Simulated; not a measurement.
# SbAlF5, a composed functional: a self-consistent calculation at fixed positions

Program: an electronic-structure code (development build), plane waves with its own PAW datasets. The cell is a known structure type with other elements put in, then strained and with its atoms displaced. It was generated, and needn't be a real material.

## Input

Lengths are in Å, energies in eV and positions fractional. Keys for the starting density, mixing and convergence are left out.

```yaml
crystal:
  lattice:
    - [0.00518, -0.020249, 3.838787]
    - [3.843608, -3.380793, 1.942455]
    - [3.802883, 3.338222, -1.931639]
  atoms:
    - { symbol: Sb, position: [0.994715, 0.02375, 0.965065] }
    - { symbol: Al, position: [0.998394, 0.515976, 0.487638] }
    - { symbol: F, position: [0.001236, 0.709194, 0.735004] }
    - { symbol: F, position: [0.010582, 0.2334, 0.259926] }
    - { symbol: F, position: [0.418982, 0.498271, 0.445949] }
    - { symbol: F, position: [0.71834, 0.767586, 0.194594] }
    - { symbol: F, position: [0.357761, 0.184325, 0.793574] }
kpoints:
  mp_grid: { grid: [5, 4, 4], shift: [0.5, 0.0, 0.5] }
magnetization:
  spin_polarized: false
scf:
  occupations: { method: fermi_dirac, width: 0.0687 }
hamiltonian:
  pseudopotentials: { kind: paw }
  xc: { exchange: { rpbe: 0.41, pbe: 0.59 }, correlation: pbe }
basis:
  ecutwfc: 420
```

## Result

- Free energy: -11075.4932 eV per cell, -1582.2133 eV per atom (its zero depends on the PAW datasets)
- Energy extrapolated to zero smearing: -11075.4788 eV per cell
- Valence electrons: 53
- k-points at the start of the run: 40
- Spin: not polarised

Electrons near each atom are the smooth valence density's integral over a sphere (radii in Å: Sb 1.40, Al 1.40, F 0.96). The spheres may overlap, only waves up to 11 Å⁻¹ are summed, and the values aren't ionic charges.

| Atom | Electrons |
|---|---|
| Sb 1 | 13.18 |
| Al 2 | 4.14 |
| F 3 | 6.83 |
| F 4 | 6.80 |
| F 5 | 6.80 |
| F 6 | 6.75 |
| F 7 | 6.74 |

Long-wave Fourier components of the smooth valence density, as its integral over the cell times exp(-iG·r), in electrons:

| h k l | d, Å | Re | Im |
|---|---|---|---|
| 0 1 0 | 5.066 | 6.16 | -1.29 |
| 0 0 1 | 5.011 | 6.98 | 0.38 |
| 0 1 1 | 3.823 | 17.1 | 2.75 |
| 1 1 0 | 3.434 | 1.62 | 2.73 |
| 1 0 -1 | 3.427 | 3.15 | 2.39 |
| 0 1 -1 | 3.349 | 16.4 | -4.54 |
| 1 1 -1 | 3.346 | 13.7 | -2.77 |
| 1 0 0 | 3.316 | 11.8 | -1.80 |
| 0 2 0 | 2.533 | -5.05 | -8.20 |
| 1 2 0 | 2.527 | -6.78 | -7.84 |
| 1 -1 -1 | 2.509 | -9.96 | 2.70 |
| 1 0 -2 | 2.508 | -9.22 | -1.08 |
| 0 0 2 | 2.506 | -6.97 | 5.37 |
| 1 1 1 | 2.501 | -9.56 | -4.30 |

This state isn't known to be the ground state.
